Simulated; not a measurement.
# PdP3La, ωPBEh: a self-consistent calculation at fixed positions

Program: an electronic-structure code (development build), plane waves with its own PAW datasets. The cell is a known structure type with other elements put in, at an estimated volume. It was generated, and needn't be a real material.

## Input

Lengths are in Å, energies in eV and positions fractional. Keys for the starting density, mixing and convergence are left out.

```yaml
crystal:
  lattice:
    - [4.348707, 0.0, 0.0]
    - [0.0, 4.348707, 0.0]
    - [0.0, 0.0, 4.348707]
  atoms:
    - { symbol: Pd, position: [0.0, 0.0, 0.0] }
    - { symbol: P, position: [0.5, 0.0, 0.0] }
    - { symbol: P, position: [0.0, 0.5, 0.0] }
    - { symbol: P, position: [0.0, 0.0, 0.5] }
    - { symbol: La, position: [0.5, 0.5, 0.5] }
kpoints:
  mp_grid: { grid: [3, 3, 3], shift: [0, 0, 0] }
magnetization:
  spin_polarized: false
scf:
  occupations: { method: fermi_dirac }
hamiltonian:
  pseudopotentials: { kind: paw }
  xc: wpbeh
basis:
  ecutwfc: 420
```

## Result

The hybrid ran on the mesh above. Its free energy and density were then corrected to a 4×4×4 mesh, by adding the change that a PBE run showed between the two meshes.

- Free energy: -15492.1336 eV per cell, -3098.4267 eV per atom (its zero depends on the PAW datasets)
- Valence electrons: 44
- k-points at the start of the run: 4
- Spin: not polarised

Electrons near each atom are the smooth valence density's integral over a sphere (radii in Å: Pd 1.40, P 1.39, La 1.40). The spheres may overlap, only waves up to 11 Å⁻¹ are summed, and the values aren't ionic charges.

| Atom | Electrons |
|---|---|
| Pd 1 | 18.66 |
| P 2 | 5.05 |
| P 3 | 5.05 |
| P 4 | 5.05 |
| La 5 | 8.25 |

Long-wave Fourier components of the smooth valence density, as its integral over the cell times exp(-iG·r), in electrons:

| h k l | d, Å | Re | Im |
|---|---|---|---|
| 0 0 1 | 4.349 | 11.0 | 0.00 |
| 0 1 0 | 4.349 | 11.0 | 0.00 |
| 1 0 0 | 4.349 | 11.0 | 0.00 |
| 0 1 1 | 3.075 | 14.0 | 0.00 |
| 0 1 -1 | 3.075 | 14.0 | 0.00 |
| 1 0 1 | 3.075 | 14.0 | 0.00 |
| 1 0 -1 | 3.075 | 14.0 | 0.00 |
| 1 1 0 | 3.075 | 14.0 | 0.00 |
| 1 -1 0 | 3.075 | 14.0 | 0.00 |
| 1 1 1 | 2.511 | 3.94 | 0.00 |
| 1 1 -1 | 2.511 | 3.94 | 0.00 |
| 1 -1 1 | 2.511 | 3.94 | 0.00 |
| 1 -1 -1 | 2.511 | 3.94 | 0.00 |
| 0 0 2 | 2.174 | 11.9 | 0.00 |

This state isn't known to be the ground state.
